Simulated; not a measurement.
# Ag2Sn2, r2SCAN: a self-consistent calculation at fixed positions

Program: an electronic-structure code (development build), plane waves with its own PAW datasets. The cell is a known structure type with other elements put in, then strained and with its atoms displaced. It was generated, and needn't be a real material.

## Input

Lengths are in Å, energies in eV and positions fractional. Keys for the starting density, mixing and convergence are left out.

```yaml
crystal:
  lattice:
    - [3.850171, -0.007344, -0.009314]
    - [-1.931446, 3.373316, 0.15255]
    - [-0.013851, 0.253956, 5.629369]
  atoms:
    - { symbol: Ag, position: [0.95582, 0.968225, 0.983241] }
    - { symbol: Ag, position: [0.008941, 0.986725, 0.465549] }
    - { symbol: Sn, position: [0.469708, 0.77704, 0.240132] }
    - { symbol: Sn, position: [0.665822, 0.28949, 0.788602] }
kpoints:
  mp_grid: { grid: [5, 5, 3], shift: [0.5, 0.0, 0.0] }
magnetization:
  spin_polarized: false
scf:
  occupations: { method: fermi_dirac }
  lower_state_search: "off"
hamiltonian:
  pseudopotentials: { kind: paw }
  xc: r2scan
basis:
  ecutwfc: 500
```

## Result

- Free energy: -27279.4003 eV per cell, -6819.8501 eV per atom (its zero depends on the PAW datasets)
- Energy extrapolated to zero smearing: -27279.3817 eV per cell
- Valence electrons: 66
- k-points at the start of the run: 38
- Spin: not polarised

Electrons near each atom are the smooth valence density's integral over a sphere (radii in Å: Ag 1.40, Sn 1.40). The spheres may overlap, only waves up to 11 Å⁻¹ are summed, and the values aren't ionic charges.

| Atom | Electrons |
|---|---|
| Ag 1 | 19.02 |
| Ag 2 | 18.54 |
| Sn 3 | 13.01 |
| Sn 4 | 12.67 |

Long-wave Fourier components of the smooth valence density, as its integral over the cell times exp(-iG·r), in electrons:

| h k l | d, Å | Re | Im |
|---|---|---|---|
| 0 0 1 | 5.613 | 3.80 | -2.14 |
| 0 1 0 | 3.360 | 26.1 | 3.98 |
| 1 -1 0 | 3.346 | 17.5 | 1.31 |
| 1 0 0 | 3.336 | 13.3 | 8.99 |
| 0 1 1 | 3.002 | 15.3 | -4.71 |
| 1 -1 -1 | 2.937 | -13.7 | 5.88 |
| 1 0 1 | 2.919 | -10.4 | 8.08 |
| 1 0 -1 | 2.818 | 6.74 | 3.10 |
| 1 -1 1 | 2.815 | 10.8 | -2.19 |
| 0 0 2 | 2.806 | 8.22 | 10.2 |
| 0 1 -1 | 2.776 | -15.0 | 4.50 |
| 0 1 2 | 2.255 | 21.1 | 7.11 |
| 1 -1 -2 | 2.203 | 20.4 | -6.41 |
| 1 0 2 | 2.191 | 22.7 | 3.89 |

This state isn't known to be the ground state.
